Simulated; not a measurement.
# AgClPb4, r2SCAN: a self-consistent calculation at fixed positions

Program: an electronic-structure code (development build), plane waves with its own PAW datasets. The cell is a known structure type with other elements put in, at an estimated volume. It was generated, and needn't be a real material.

## Input

Lengths are in Å, energies in eV and positions fractional. Keys for the starting density, mixing and convergence are left out.

```yaml
crystal:
  lattice:
    - [0.0, 4.496824, 4.496824]
    - [4.496824, 0.0, 4.496824]
    - [4.496824, 4.496824, 0.0]
  atoms:
    - { symbol: Ag, position: [0.5, 0.5, 0.5] }
    - { symbol: Cl, position: [0.0, 0.0, 0.0] }
    - { symbol: Pb, position: [0.127, 0.127, 0.127] }
    - { symbol: Pb, position: [0.619, 0.127, 0.127] }
    - { symbol: Pb, position: [0.127, 0.127, 0.619] }
    - { symbol: Pb, position: [0.127, 0.619, 0.127] }
kpoints:
  mp_grid: { grid: [4, 4, 4], shift: [0.0, 0.0, 0.0] }
magnetization:
  spin_polarized: false
scf:
  occupations: { method: fermi_dirac }
  lower_state_search: "off"
hamiltonian:
  pseudopotentials: { kind: paw }
  xc: r2scan
basis:
  ecutwfc: 500
```

## Result

- Free energy: -56349.2616 eV per cell, -9391.5436 eV per atom (its zero depends on the PAW datasets)
- Energy extrapolated to zero smearing: -56349.1521 eV per cell
- Valence electrons: 82
- k-points at the start of the run: 8
- Spin: not polarised

Electrons near each atom are the smooth valence density's integral over a sphere (radii in Å: Ag 1.40, Cl 1.28, Pb 1.40). The spheres may overlap, only waves up to 11 Å⁻¹ are summed, and the values aren't ionic charges.

| Atom | Electrons |
|---|---|
| Ag 1 | 17.78 |
| Cl 2 | 8.40 |
| Pb 3 | 12.63 |
| Pb 4 | 12.63 |
| Pb 5 | 12.63 |
| Pb 6 | 12.63 |

Long-wave Fourier components of the smooth valence density, as its integral over the cell times exp(-iG·r), in electrons:

| h k l | d, Å | Re | Im |
|---|---|---|---|
| 0 0 1 | 5.192 | 3.94 | -16.1 |
| 0 1 0 | 5.192 | 3.94 | -16.1 |
| 1 0 0 | 5.192 | 3.94 | -16.1 |
| 1 1 1 | 5.192 | 3.94 | 16.1 |
| 0 1 1 | 4.497 | 19.6 | 0.00 |
| 1 0 1 | 4.497 | 19.6 | 0.00 |
| 1 1 0 | 4.497 | 19.6 | 0.00 |
| 1 2 1 | 3.180 | 16.9 | 0.00 |
| 2 1 1 | 3.180 | 16.9 | 0.00 |
| 0 1 -1 | 3.180 | 16.9 | 0.00 |
| 1 0 -1 | 3.180 | 16.9 | 0.00 |
| 1 1 2 | 3.180 | 16.9 | 0.00 |
| 1 -1 0 | 3.180 | 16.9 | 0.00 |
| 0 1 2 | 2.712 | -18.2 | -9.38 |

This state isn't known to be the ground state.
